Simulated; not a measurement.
# Fe2, PBE: a self-consistent calculation at fixed positions

Program: an electronic-structure code (development build), plane waves with its own PAW datasets. The cell is a known structure type with other elements put in, at an estimated volume. It was generated, and needn't be a real material.

## Input

Lengths are in Å, energies in eV and positions fractional. Keys for the starting density, mixing and convergence are left out.

```yaml
crystal:
  lattice:
    - [2.58848618, 0.0, 0.0]
    - [-1.29424309, 2.24169479, 0.0]
    - [0.0, 0.0, 4.19334761]
  atoms:
    - { symbol: Fe, position: [0.333333333, 0.666666667, 0.25], spin: 2.91, spin_axis: [-0.31091, -0.32928, -0.89158] }
    - { symbol: Fe, position: [0.666666667, 0.333333333, 0.75], spin: 2.91, spin_axis: [-0.56296, 0.64256, 0.5198] }
kpoints:
  mp_grid: { grid: [8, 8, 4], shift: [0.0, 0.0, 0.0] }
magnetization:
  noncollinear: true
  spin_orbit: false
scf:
  occupations: { method: fermi_dirac }
hamiltonian:
  pseudopotentials: { kind: paw }
  xc: pbe
basis:
  ecutwfc: 420
```

## Result

The moments were held by a constraint that the input above leaves out: spin_locking {"lock_directions": true}.

- Free energy: -8960.5584 eV per cell, -4480.2792 eV per atom (its zero depends on the PAW datasets)
- Energy extrapolated to zero smearing: -8960.5048 eV per cell
- Valence electrons: 32
- k-points at the start of the run: 30
- Spin: spinor wavefunctions
- Total spin moment of the cell: about (-1.8, 0.6, -0.8) μB

Electrons near each atom are the smooth valence density's integral over a sphere (radii in Å: Fe 1.40). The spheres may overlap, only waves up to 11 Å⁻¹ are summed, and the values aren't ionic charges. The spin moments are the program's own, under a smooth weight round each atom that overlaps its neighbours', so an atom can show some of a neighbour's spin and they needn't add up to the total.

| Atom | Electrons | Spin moment (x, y, z), μB |
|---|---|---|
| Fe 1 | 15.83 | -0.63, -0.65, -1.78 |
| Fe 2 | 15.83 | -1.14, 1.29, 1.03 |

Long-wave Fourier components of the smooth valence density, as its integral over the cell times exp(-iG·r), in electrons:

| h k l | d, Å | Re | Im |
|---|---|---|---|
| 0 1 0 | 2.242 | -9.25 | 0.00 |
| 1 0 0 | 2.242 | -9.25 | 0.00 |
| 1 -1 0 | 2.242 | -9.25 | 0.00 |
| 0 0 2 | 2.097 | -17.5 | 0.00 |
| 0 1 1 | 1.977 | 14.3 | 0.00 |
| 0 1 -1 | 1.977 | -14.3 | 0.00 |
| 1 0 1 | 1.977 | -14.3 | 0.00 |
| 1 0 -1 | 1.977 | 14.3 | 0.00 |
| 1 -1 1 | 1.977 | 14.3 | 0.00 |
| 1 -1 -1 | 1.977 | -14.3 | 0.00 |
| 0 1 2 | 1.531 | 6.12 | 0.00 |
| 0 1 -2 | 1.531 | 6.12 | 0.00 |
| 1 0 2 | 1.531 | 6.12 | 0.00 |
| 1 0 -2 | 1.531 | 6.12 | 0.00 |
